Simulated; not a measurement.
# U2Te4, a composed functional: a self-consistent calculation at fixed positions

Program: an electronic-structure code (development build), plane waves with its own PAW datasets. The cell matches entry 1537532 of the Crystallography Open Database, at 1.031 times its volume per atom.

## Input

Lengths are in Å, energies in eV and positions fractional. Keys for the starting density, mixing and convergence are left out.

```yaml
crystal:
  lattice:
    - [-2.10194079, 3.09485364, 7.05327226]
    - [2.10194079, -3.09485364, 7.05327226]
    - [2.10194079, 3.09485364, -7.05327226]
  atoms:
    - { symbol: U, position: [0.1348, 0.1348, 0.0] }
    - { symbol: U, position: [0.8652, 0.8652, 0.0] }
    - { symbol: Te, position: [0.751, 0.5, 0.251] }
    - { symbol: Te, position: [0.249, 0.5, 0.749] }
    - { symbol: Te, position: [0.2977, 0.7977, 0.5] }
    - { symbol: Te, position: [0.7023, 0.2023, 0.5] }
kpoints:
  mp_grid: { grid: [3, 5, 5], shift: [0.0, 0.5, 0.5] }
magnetization:
  spin_polarized: false
scf:
  occupations: { method: methfessel_paxton, width: 0.0444 }
  lower_state_search: standard
hamiltonian:
  pseudopotentials: { kind: paw }
  xc: { exchange: r2scan, correlation: pbesol }
basis:
  ecutwfc: 500
```

## Result

- Free energy: -56251.6748 eV per cell, -9375.2791 eV per atom (its zero depends on the PAW datasets)
- Energy extrapolated to zero smearing: -56251.6754 eV per cell
- Valence electrons: 92
- k-points at the start of the run: 38
- Spin: not polarised

Electrons near each atom are the smooth valence density's integral over a sphere (radii in Å: U 1.40, Te 1.40). The spheres may overlap, only waves up to 11 Å⁻¹ are summed, and the values aren't ionic charges.

| Atom | Electrons |
|---|---|
| U 1 | 10.77 |
| U 2 | 10.77 |
| Te 3 | 14.17 |
| Te 4 | 14.17 |
| Te 5 | 14.24 |
| Te 6 | 14.24 |

Long-wave Fourier components of the smooth valence density, as the integral over the cell of the density times exp(-iG·r), in electrons:

| h k l | d, Å | Re | Im |
|---|---|---|---|
| 1 1 -1 | 7.053 | 2.13 | 0.00 |
| 0 1 -1 | 5.668 | 5.96 | 0.00 |
| 1 0 0 | 5.668 | 5.96 | 0.00 |
| 0 1 0 | 4.029 | -5.78 | 0.00 |
| 1 0 -1 | 4.029 | -5.78 | 0.00 |
| 1 2 -2 | 3.744 | 5.56 | 0.00 |
| 2 1 -1 | 3.744 | 5.56 | 0.00 |
| 2 2 -2 | 3.527 | 15.9 | 0.00 |
| 0 0 1 | 3.478 | -7.94 | 0.00 |
| 1 -1 0 | 3.478 | -7.95 | 0.00 |
| 1 2 -1 | 3.134 | -44.1 | 0.00 |
| 2 1 -2 | 3.134 | -44.1 | 0.00 |
| 0 2 -1 | 3.119 | 14.6 | 0.00 |
| 1 1 0 | 3.119 | 14.6 | 0.00 |

This state isn't known to be the ground state.
